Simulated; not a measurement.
# SnB2O6Mg, a composed functional: a self-consistent calculation at fixed positions

Program: an electronic-structure code (development build), plane waves with its own PAW datasets. The cell is a slab in vacuum. It was generated, and needn't be a real material.

## Input

Lengths are in Å, energies in eV and positions fractional. Keys for the starting density, mixing and convergence are left out.

```yaml
crystal:
  lattice:
    - [4.598323, 0.0, 0.0]
    - [2.27839, -3.966378, 0.0]
    - [0.0, 0.0, 12.925071]
  atoms:
    - { symbol: Sn, position: [0.483957, 0.428421, 0.044865] }
    - { symbol: B, position: [0.142724, 0.113828, 0.160495] }
    - { symbol: B, position: [0.491162, 0.436516, 0.315185] }
    - { symbol: O, position: [0.85891, 0.401381, 0.133367] }
    - { symbol: O, position: [0.427796, 0.080368, 0.141042] }
    - { symbol: O, position: [0.140088, 0.866751, 0.140107] }
    - { symbol: O, position: [0.761646, 0.180496, 0.337298] }
    - { symbol: O, position: [0.226213, 0.448194, 0.345458] }
    - { symbol: O, position: [0.500282, 0.680273, 0.348172] }
    - { symbol: Mg, position: [0.848051, 0.752701, 0.245193] }
kpoints:
  mp_grid: { grid: [5, 5, 1], shift: [0.0, 0.0, 0.0] }
magnetization:
  spin_polarized: false
scf:
  occupations: { method: fermi_dirac }
  lower_state_search: "off"
hamiltonian:
  pseudopotentials: { kind: paw }
  xc: { exchange: r2scan, correlation: pbe }
basis:
  ecutwfc: 500
```

## Result

- Free energy: -11686.5576 eV per cell, -1168.6558 eV per atom (its zero depends on the PAW datasets)
- Energy extrapolated to zero smearing: -11686.5048 eV per cell
- Valence electrons: 66
- k-points at the start of the run: 13
- Spin: not polarised

Electrons near each atom are the smooth valence density's integral over a sphere (radii in Å: Sn 1.40, B 1.15, O 0.95, Mg 1.40). The spheres may overlap, only waves up to 11 Å⁻¹ are summed, and the values aren't ionic charges.

| Atom | Electrons |
|---|---|
| Sn 1 | 12.22 |
| B 2 | 7.08 |
| B 3 | 7.42 |
| O 4 | 6.01 |
| O 5 | 6.06 |
| O 6 | 6.18 |
| O 7 | 5.87 |
| O 8 | 5.86 |
| O 9 | 5.85 |
| Mg 10 | 9.29 |

Long-wave Fourier components of the smooth valence density, as its integral over the cell times exp(-iG·r), in electrons:

| h k l | d, Å | Re | Im |
|---|---|---|---|
| 0 0 1 | 12.925 | 15.1 | -46.7 |
| 0 0 2 | 6.463 | -10.6 | -8.53 |
| 0 0 3 | 4.308 | 7.58 | -10.5 |
| 1 0 0 | 3.987 | -7.96 | 1.81 |
| 1 1 0 | 3.969 | 7.76 | 5.55 |
| 0 1 0 | 3.966 | -10.1 | -1.50 |
| 1 0 1 | 3.810 | -0.98 | -1.93 |
| 1 0 -1 | 3.810 | -7.59 | -3.02 |
| 1 1 1 | 3.794 | 7.51 | -1.19 |
| 1 1 -1 | 3.794 | 1.45 | 0.48 |
| 0 1 1 | 3.792 | 0.37 | -1.15 |
| 0 1 -1 | 3.792 | -4.52 | -7.88 |
| 1 0 2 | 3.393 | -13.0 | -8.92 |
| 1 0 -2 | 3.393 | -7.24 | -3.24 |

This state isn't known to be the ground state.
